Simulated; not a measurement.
# F6HgSr, r2SCAN: a self-consistent calculation at fixed positions

Program: an electronic-structure code (development build), plane waves with its own PAW datasets. The cell is a known structure type with other elements put in, then strained and with its atoms displaced. It was generated, and needn't be a real material.

## Input

Lengths are in Å, energies in eV and positions fractional. Keys for the starting density, mixing and convergence are left out.

```yaml
crystal:
  lattice:
    - [0.027555, 4.477802, 4.440057]
    - [4.467242, 0.002645, 4.464967]
    - [4.465933, 4.501404, 0.003953]
  atoms:
    - { symbol: F, position: [0.776966, 0.22434, 0.22294] }
    - { symbol: F, position: [0.190495, 0.789343, 0.219941] }
    - { symbol: F, position: [0.218155, 0.801871, 0.757335] }
    - { symbol: F, position: [0.768597, 0.235589, 0.802349] }
    - { symbol: F, position: [0.200255, 0.246284, 0.767914] }
    - { symbol: F, position: [0.797606, 0.800968, 0.197922] }
    - { symbol: Hg, position: [0.018525, 0.004319, 0.999261] }
    - { symbol: Sr, position: [0.494037, 0.499497, 0.518194] }
kpoints:
  mp_grid: { grid: [4, 4, 4], shift: [0.0, 0.5, 0.5] }
magnetization:
  spin_polarized: false
scf:
  occupations: { method: gaussian, width: 0.2422 }
  lower_state_search: "off"
hamiltonian:
  pseudopotentials: { kind: paw }
  xc: r2scan
basis:
  ecutwfc: 500
```

## Result

- Free energy: -22238.8273 eV per cell, -2779.8534 eV per atom (its zero depends on the PAW datasets)
- Energy extrapolated to zero smearing: -22238.7202 eV per cell
- Valence electrons: 72
- k-points at the start of the run: 32
- Spin: not polarised

Electrons near each atom are the smooth valence density's integral over a sphere (radii in Å: F 0.96, Hg 1.40, Sr 1.40). The spheres may overlap, only waves up to 11 Å⁻¹ are summed, and the values aren't ionic charges.

| Atom | Electrons |
|---|---|
| F 1 | 6.74 |
| F 2 | 6.84 |
| F 3 | 6.75 |
| F 4 | 6.70 |
| F 5 | 6.77 |
| F 6 | 6.75 |
| Hg 7 | 19.75 |
| Sr 8 | 7.93 |

Long-wave Fourier components of the smooth valence density, as its integral over the cell times exp(-iG·r), in electrons:

| h k l | d, Å | Re | Im |
|---|---|---|---|
| 1 1 1 | 5.168 | 19.0 | -1.90 |
| 0 1 0 | 5.163 | 16.8 | -1.30 |
| 0 0 1 | 5.161 | 16.9 | 1.09 |
| 1 0 0 | 5.125 | 18.7 | -1.62 |
| 1 0 1 | 4.488 | 36.1 | -0.41 |
| 0 1 1 | 4.453 | 34.9 | -3.22 |
| 1 1 0 | 4.450 | 36.0 | -0.56 |
| 1 1 2 | 3.170 | 8.46 | -1.60 |
| 0 1 -1 | 3.168 | 8.41 | 1.30 |
| 1 2 1 | 3.158 | 8.00 | -0.76 |
| 2 1 1 | 3.153 | 9.62 | -4.05 |
| 1 -1 0 | 3.152 | 8.19 | -2.39 |
| 1 0 -1 | 3.138 | 7.86 | 2.90 |
| 1 0 2 | 2.709 | 1.64 | 0.03 |

This state isn't known to be the ground state.
